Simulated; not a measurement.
# Cd4Ni4Eu4, a composed functional: a self-consistent calculation at fixed positions

Program: an electronic-structure code (development build), plane waves with its own PAW datasets. The cell is a known structure type with other elements put in, then strained and with its atoms displaced. It was generated, and needn't be a real material.

## Input

Lengths are in Å, energies in eV and positions fractional. Keys for the starting density, mixing and convergence are left out.

```yaml
crystal:
  lattice:
    - [7.337491, 0.01597, 0.025709]
    - [0.009529, 4.328256, -0.005709]
    - [0.02991, -0.011132, 8.466464]
  atoms:
    - { symbol: Cd, position: [0.110119, 0.158001, 0.046295] }
    - { symbol: Cd, position: [0.358694, 0.726702, 0.566153] }
    - { symbol: Cd, position: [0.612408, 0.246684, 0.452133] }
    - { symbol: Cd, position: [0.824496, 0.769103, 0.869984] }
    - { symbol: Ni, position: [0.28413, 0.184357, 0.361817] }
    - { symbol: Ni, position: [0.232638, 0.731733, 0.86657] }
    - { symbol: Ni, position: [0.756519, 0.250586, 0.124756] }
    - { symbol: Ni, position: [0.735155, 0.823687, 0.603629] }
    - { symbol: Eu, position: [0.058842, 0.200868, 0.685388] }
    - { symbol: Eu, position: [0.435762, 0.801547, 0.187563] }
    - { symbol: Eu, position: [0.536274, 0.26175, 0.797113] }
    - { symbol: Eu, position: [0.971636, 0.742431, 0.316091] }
kpoints:
  mp_grid: { grid: [3, 4, 2], shift: [0.0, 0.0, 0.0] }
magnetization:
  spin_polarized: false
scf:
  occupations: { method: methfessel_paxton, width: 0.1809 }
hamiltonian:
  pseudopotentials: { kind: paw }
  xc: { exchange: r2scan, correlation: pbesol }
basis:
  ecutwfc: 500
```

## Result

- Free energy: -91643.1628 eV per cell, -7636.9302 eV per atom (its zero depends on the PAW datasets)
- Energy extrapolated to zero smearing: -91643.1674 eV per cell
- Valence electrons: 220
- k-points at the start of the run: 14
- Spin: not polarised

Electrons near each atom are the smooth valence density's integral over a sphere (radii in Å: Cd 1.40, Ni 1.38, Eu 1.40). The spheres may overlap, only waves up to 11 Å⁻¹ are summed, and the values aren't ionic charges.

| Atom | Electrons |
|---|---|
| Cd 1 | 18.89 |
| Cd 2 | 18.91 |
| Cd 3 | 18.95 |
| Cd 4 | 18.92 |
| Ni 5 | 17.65 |
| Ni 6 | 17.53 |
| Ni 7 | 17.33 |
| Ni 8 | 17.73 |
| Eu 9 | 14.72 |
| Eu 10 | 14.75 |
| Eu 11 | 14.71 |
| Eu 12 | 14.66 |

Long-wave Fourier components of the smooth valence density, as its integral over the cell times exp(-iG·r), in electrons:

| h k l | d, Å | Re | Im |
|---|---|---|---|
| 0 0 1 | 8.466 | -7.35 | 8.89 |
| 1 0 0 | 7.337 | -5.50 | -2.54 |
| 1 0 1 | 5.564 | 21.7 | 1.69 |
| 1 0 -1 | 5.526 | 32.5 | -2.81 |
| 0 1 0 | 4.328 | 26.6 | 1.88 |
| 0 0 2 | 4.233 | 0.96 | 3.03 |
| 0 1 -1 | 3.858 | 25.2 | 1.27 |
| 0 1 1 | 3.850 | -24.0 | -7.51 |
| 1 1 0 | 3.735 | 10.4 | 1.66 |
| 1 -1 0 | 3.721 | 2.71 | -6.24 |
| 1 0 2 | 3.678 | 11.4 | 3.58 |
| 2 0 0 | 3.669 | -28.1 | -1.92 |
| 1 0 -2 | 3.655 | -21.2 | -0.19 |
| 1 1 1 | 3.419 | -0.49 | -13.4 |

This state isn't known to be the ground state.
